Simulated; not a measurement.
# Hf2Tl2S4O2, r2SCAN: a self-consistent calculation at fixed positions

Program: an electronic-structure code (development build), plane waves with its own PAW datasets. The cell is a known structure type with other elements put in, at an estimated volume. It was generated, and needn't be a real material.

## Input

Lengths are in Å, energies in eV and positions fractional. Keys for the starting density, mixing and convergence are left out.

```yaml
crystal:
  lattice:
    - [3.91865, 0.0, 0.0]
    - [0.0, 3.924573, 0.0]
    - [0.0, 0.0, 12.494091]
  atoms:
    - { symbol: Hf, position: [0.25, 0.25, 0.09877] }
    - { symbol: Hf, position: [0.75, 0.75, 0.90123] }
    - { symbol: Tl, position: [0.25, 0.25, 0.60793] }
    - { symbol: Tl, position: [0.75, 0.75, 0.39207] }
    - { symbol: S, position: [0.25, 0.25, 0.4081] }
    - { symbol: S, position: [0.75, 0.75, 0.5919] }
    - { symbol: S, position: [0.25, 0.25, 0.7956] }
    - { symbol: S, position: [0.75, 0.75, 0.2044] }
    - { symbol: O, position: [0.75, 0.25, 0.0] }
    - { symbol: O, position: [0.25, 0.75, 0.0] }
kpoints:
  mp_grid: { grid: [5, 5, 2], shift: [0.5, 0.0, 0.0] }
magnetization:
  spin_polarized: false
scf:
  occupations: { method: fermi_dirac }
  lower_state_search: "off"
hamiltonian:
  pseudopotentials: { kind: paw }
  xc: r2scan
basis:
  ecutwfc: 500
```

## Result

- Free energy: -59150.4327 eV per cell, -5915.0433 eV per atom (its zero depends on the PAW datasets)
- Energy extrapolated to zero smearing: -59150.3625 eV per cell
- Valence electrons: 114
- k-points at the start of the run: 18
- Spin: not polarised

Electrons near each atom are the smooth valence density's integral over a sphere (radii in Å: Hf 1.40, Tl 1.40, S 1.32, O 0.95). The spheres may overlap, only waves up to 11 Å⁻¹ are summed, and the values aren't ionic charges.

| Atom | Electrons |
|---|---|
| Hf 1 | 23.54 |
| Hf 2 | 23.54 |
| Tl 3 | 11.43 |
| Tl 4 | 11.43 |
| S 5 | 5.38 |
| S 6 | 5.38 |
| S 7 | 5.37 |
| S 8 | 5.37 |
| O 9 | 5.70 |
| O 10 | 5.70 |

Long-wave Fourier components of the smooth valence density, as its integral over the cell times exp(-iG·r), in electrons:

| h k l | d, Å | Re | Im |
|---|---|---|---|
| 0 0 1 | 12.494 | 27.0 | 0.00 |
| 0 0 2 | 6.247 | 26.5 | 0.00 |
| 0 0 3 | 4.165 | 2.20 | 0.00 |
| 0 1 1 | 3.744 | -9.16 | 0.00 |
| 0 1 -1 | 3.744 | 9.16 | 0.00 |
| 1 0 1 | 3.739 | -9.16 | 0.00 |
| 1 0 -1 | 3.739 | 9.16 | 0.00 |
| 0 1 2 | 3.323 | -40.5 | 0.00 |
| 0 1 -2 | 3.323 | 40.5 | 0.00 |
| 1 0 2 | 3.320 | -40.4 | 0.00 |
| 1 0 -2 | 3.320 | 40.4 | 0.00 |
| 0 0 4 | 3.123 | -33.2 | 0.00 |
| 0 1 3 | 2.856 | -28.2 | 0.00 |
| 0 1 -3 | 2.856 | 28.2 | 0.00 |

This state isn't known to be the ground state.
